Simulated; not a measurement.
# Gd2Mn2Si2, PBE: a self-consistent calculation at fixed positions

Program: an electronic-structure code (development build), plane waves with its own PAW datasets. The cell is a known structure type with other elements put in, then strained and with its atoms displaced. It was generated, and needn't be a real material.

## Input

Lengths are in Å, energies in eV and positions fractional. Keys for the starting density, mixing and convergence are left out.

```yaml
crystal:
  lattice:
    - [4.039398, -0.02675, -0.018875]
    - [-0.02675, 3.975997, 0.046186]
    - [-0.033596, 0.082205, 7.155296]
  atoms:
    - { symbol: Gd, position: [0.004825, 0.506438, 0.629848] }
    - { symbol: Gd, position: [0.421284, 0.991239, 0.31841] }
    - { symbol: Mn, position: [0.966312, 0.032925, 0.959629] }
    - { symbol: Mn, position: [0.512732, 0.483735, 0.024772] }
    - { symbol: Si, position: [0.073877, 0.544095, 0.195695] }
    - { symbol: Si, position: [0.423198, 0.923743, 0.744048] }
kpoints:
  mp_grid: { grid: [5, 5, 3], shift: [0.0, 0.5, 0.0] }
magnetization:
  spin_polarized: true
scf:
  occupations: { method: fermi_dirac }
hamiltonian:
  pseudopotentials: { kind: paw }
  xc: pbe
basis:
  ecutwfc: 420
```

## Result

- Free energy: -27734.3454 eV per cell, -4622.3909 eV per atom (its zero depends on the PAW datasets)
- Energy extrapolated to zero smearing: -27734.2624 eV per cell
- Valence electrons: 74
- k-points at the start of the run: 38
- Spin: collinear
- Total spin moment of the cell: about -15.0 μB

Electrons near each atom are the smooth valence density's integral over a sphere (radii in Å: Gd 1.40, Mn 1.40, Si 1.40). The spheres may overlap, only waves up to 11 Å⁻¹ are summed, and the values aren't ionic charges. The spin moments are the program's own, from other spheres that don't overlap.

| Atom | Electrons | Spin moment, μB |
|---|---|---|
| Gd 1 | 15.88 | -6.95 |
| Gd 2 | 15.98 | -6.90 |
| Mn 3 | 14.39 | -2.91 |
| Mn 4 | 14.57 | 2.59 |
| Si 5 | 3.85 | 0.03 |
| Si 6 | 3.52 | 0.04 |

Long-wave Fourier components of the smooth valence density, as its integral over the cell times exp(-iG·r), in electrons:

| h k l | d, Å | Re | Im |
|---|---|---|---|
| 0 0 1 | 7.154 | 10.6 | -1.39 |
| 1 0 0 | 4.039 | 1.31 | -5.04 |
| 0 1 0 | 3.975 | -0.35 | -0.91 |
| 0 0 2 | 3.577 | 9.21 | -2.10 |
| 1 0 -1 | 3.531 | 1.62 | -14.2 |
| 0 1 1 | 3.509 | 2.47 | -15.7 |
| 1 0 1 | 3.503 | -8.92 | 25.3 |
| 0 1 -1 | 3.441 | 1.82 | 7.82 |
| 1 -1 0 | 2.852 | -1.80 | -1.86 |
| 1 1 0 | 2.815 | 0.74 | -4.23 |
| 1 0 -2 | 2.690 | 1.97 | 14.5 |
| 0 1 2 | 2.690 | -5.68 | 20.8 |
| 1 -1 -1 | 2.670 | 32.2 | 2.23 |
| 1 0 2 | 2.666 | 6.05 | -2.26 |

This state isn't known to be the ground state.
